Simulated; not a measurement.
# Lu2V2O8, a composed functional: a self-consistent calculation at fixed positions

Program: an electronic-structure code (development build), plane waves with its own PAW datasets. The cell matches entry 9013518 of the Crystallography Open Database, at 0.971 times its volume per atom.

## Input

Lengths are in Å, energies in eV and positions fractional. Keys for the starting density, mixing and convergence are left out.

```yaml
crystal:
  lattice:
    - [-3.47734272, 3.47734272, 3.08494714]
    - [3.47734272, -3.47734272, 3.08494714]
    - [3.47734272, 3.47734272, -3.08494714]
  atoms:
    - { symbol: Lu, position: [0.875, 0.125, 0.75] }
    - { symbol: Lu, position: [0.125, 0.875, 0.25] }
    - { symbol: V, position: [0.625, 0.375, 0.25] }
    - { symbol: V, position: [0.375, 0.625, 0.75] }
    - { symbol: O, position: [0.6401, 0.2039, 0.4362] }
    - { symbol: O, position: [0.2039, 0.2677, 0.5638] }
    - { symbol: O, position: [0.2677, 0.2039, 0.0638] }
    - { symbol: O, position: [0.2039, 0.6401, 0.9362] }
    - { symbol: O, position: [0.3599, 0.7961, 0.5638] }
    - { symbol: O, position: [0.7961, 0.3599, 0.0638] }
    - { symbol: O, position: [0.7323, 0.7961, 0.9362] }
    - { symbol: O, position: [0.7961, 0.7323, 0.4362] }
kpoints:
  mp_grid: { grid: [4, 4, 4], shift: [0.5, 0.5, 0.5] }
magnetization:
  spin_polarized: false
scf:
  occupations: { method: fermi_dirac }
  lower_state_search: "off"
hamiltonian:
  pseudopotentials: { kind: paw }
  xc: { exchange: r2scan, correlation: pbesol }
basis:
  ecutwfc: 500
```

## Result

- Free energy: -39930.2259 eV per cell, -3327.5188 eV per atom (its zero depends on the PAW datasets)
- Energy extrapolated to zero smearing: -39930.2259 eV per cell
- Valence electrons: 124
- k-points at the start of the run: 11
- Spin: not polarised

Electrons near each atom are the smooth valence density's integral over a sphere (radii in Å: Lu 1.40, V 1.40, O 0.95). The spheres may overlap, only waves up to 11 Å⁻¹ are summed, and the values aren't ionic charges.

| Atom | Electrons |
|---|---|
| Lu 1 | 22.94 |
| Lu 2 | 22.94 |
| V 3 | 15.43 |
| V 4 | 15.43 |
| O 5 | 5.85 |
| O 6 | 5.85 |
| O 7 | 5.85 |
| O 8 | 5.85 |
| O 9 | 5.85 |
| O 10 | 5.85 |
| O 11 | 5.85 |
| O 12 | 5.85 |

Long-wave Fourier components of the smooth valence density, as its integral over the cell times exp(-iG·r), in electrons:

| h k l | d, Å | Re | Im |
|---|---|---|---|
| 0 1 0 | 4.615 | 12.8 | 0.00 |
| 0 1 -1 | 4.615 | -12.8 | 0.00 |
| 1 0 0 | 4.615 | 12.8 | 0.00 |
| 1 0 -1 | 4.615 | 12.8 | 0.00 |
| 1 -1 1 | 3.477 | -60.8 | 0.00 |
| 1 -1 -1 | 3.477 | 60.8 | 0.00 |
| 0 1 1 | 2.777 | 2.48 | 0.00 |
| 0 1 -2 | 2.777 | -2.48 | 0.00 |
| 1 0 1 | 2.777 | -2.48 | 0.00 |
| 1 0 -2 | 2.777 | -2.48 | 0.00 |
| 1 -2 0 | 2.777 | -2.48 | 0.00 |
| 1 -2 1 | 2.777 | -2.48 | 0.00 |
| 2 -1 0 | 2.777 | -2.48 | 0.00 |
| 2 -1 -1 | 2.777 | 2.48 | 0.00 |

This state isn't known to be the ground state.
